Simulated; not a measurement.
# NbO3Rb, PBE +U: a self-consistent calculation at fixed positions

Program: an electronic-structure code (development build), plane waves with its own PAW datasets. The cell is a known structure type with other elements put in, then strained and with its atoms displaced. It was generated, and needn't be a real material.

## Input

Lengths are in Å, energies in eV and positions fractional. Keys for the starting density, mixing and convergence are left out.

```yaml
crystal:
  lattice:
    - [4.191424, -0.0054, 0.004296]
    - [-0.0054, 4.198744, -0.029157]
    - [0.004368, -0.029646, 4.2453]
  atoms:
    - { symbol: Nb, position: [0.502227, 0.496446, 0.499548] }
    - { symbol: O, position: [0.504029, 0.498223, 0.053402] }
    - { symbol: Rb, position: [0.000415, 0.006894, 0.017521] }
    - { symbol: O, position: [0.499325, 0.996059, 0.534148] }
    - { symbol: O, position: [0.003833, 0.497594, 0.534374] }
kpoints:
  mp_grid: { grid: [4, 4, 4], shift: [0.0, 0.0, 0.5] }
magnetization:
  spin_polarized: true
scf:
  occupations: { method: fermi_dirac, width: 0.0836 }
hamiltonian:
  pseudopotentials: { kind: paw }
  xc: pbe
  hubbard:
    projectors: all-electron-ortho-atomic
    sites:
      - { species: Nb, l: d, u_eff: 3.51 }
      - { species: O, l: p, u_eff: 0.0 }
    v: [{ species: [Nb, O], l: [d, p], v: 0.22, r_cut: 2.273 }]
basis:
  ecutwfc: 420
```

## Result

- Free energy: -9523.0817 eV per cell, -1904.6163 eV per atom (its zero depends on the PAW datasets)
- Energy extrapolated to zero smearing: -9523.0817 eV per cell
- Valence electrons: 40
- k-points at the start of the run: 32
- Spin: collinear, with every site's spin moment under 0.01 μB

Electrons near each atom are the smooth valence density's integral over a sphere (radii in Å: Nb 1.40, O 0.95, Rb 1.40). The spheres may overlap, only waves up to 11 Å⁻¹ are summed, and the values aren't ionic charges.

| Atom | Electrons |
|---|---|
| Nb 1 | 11.40 |
| O 2 | 5.69 |
| Rb 3 | 7.53 |
| O 4 | 5.66 |
| O 5 | 5.66 |

Long-wave Fourier components of the smooth valence density, as the integral over the cell of the density times exp(-iG·r), in electrons:

| h k l | d, Å | Re | Im |
|---|---|---|---|
| 0 0 1 | 4.245 | -8.25 | -0.20 |
| 0 1 0 | 4.198 | -8.05 | -0.45 |
| 1 0 0 | 4.191 | -8.05 | 0.09 |
| 0 1 -1 | 3.006 | 6.48 | -1.23 |
| 1 0 1 | 2.986 | 6.45 | 1.25 |
| 1 0 -1 | 2.979 | 6.30 | -0.98 |
| 1 -1 0 | 2.970 | 6.06 | 0.04 |
| 0 1 1 | 2.965 | 6.27 | 0.97 |
| 1 1 0 | 2.962 | 6.05 | -0.29 |
| 1 -1 1 | 2.446 | 8.87 | -3.34 |
| 1 1 -1 | 2.439 | 8.94 | 3.13 |
| 1 -1 -1 | 2.421 | 8.93 | 3.20 |
| 1 1 1 | 2.420 | 8.82 | -3.41 |
| 0 0 2 | 2.123 | 14.7 | -5.27 |

This state isn't known to be the ground state.
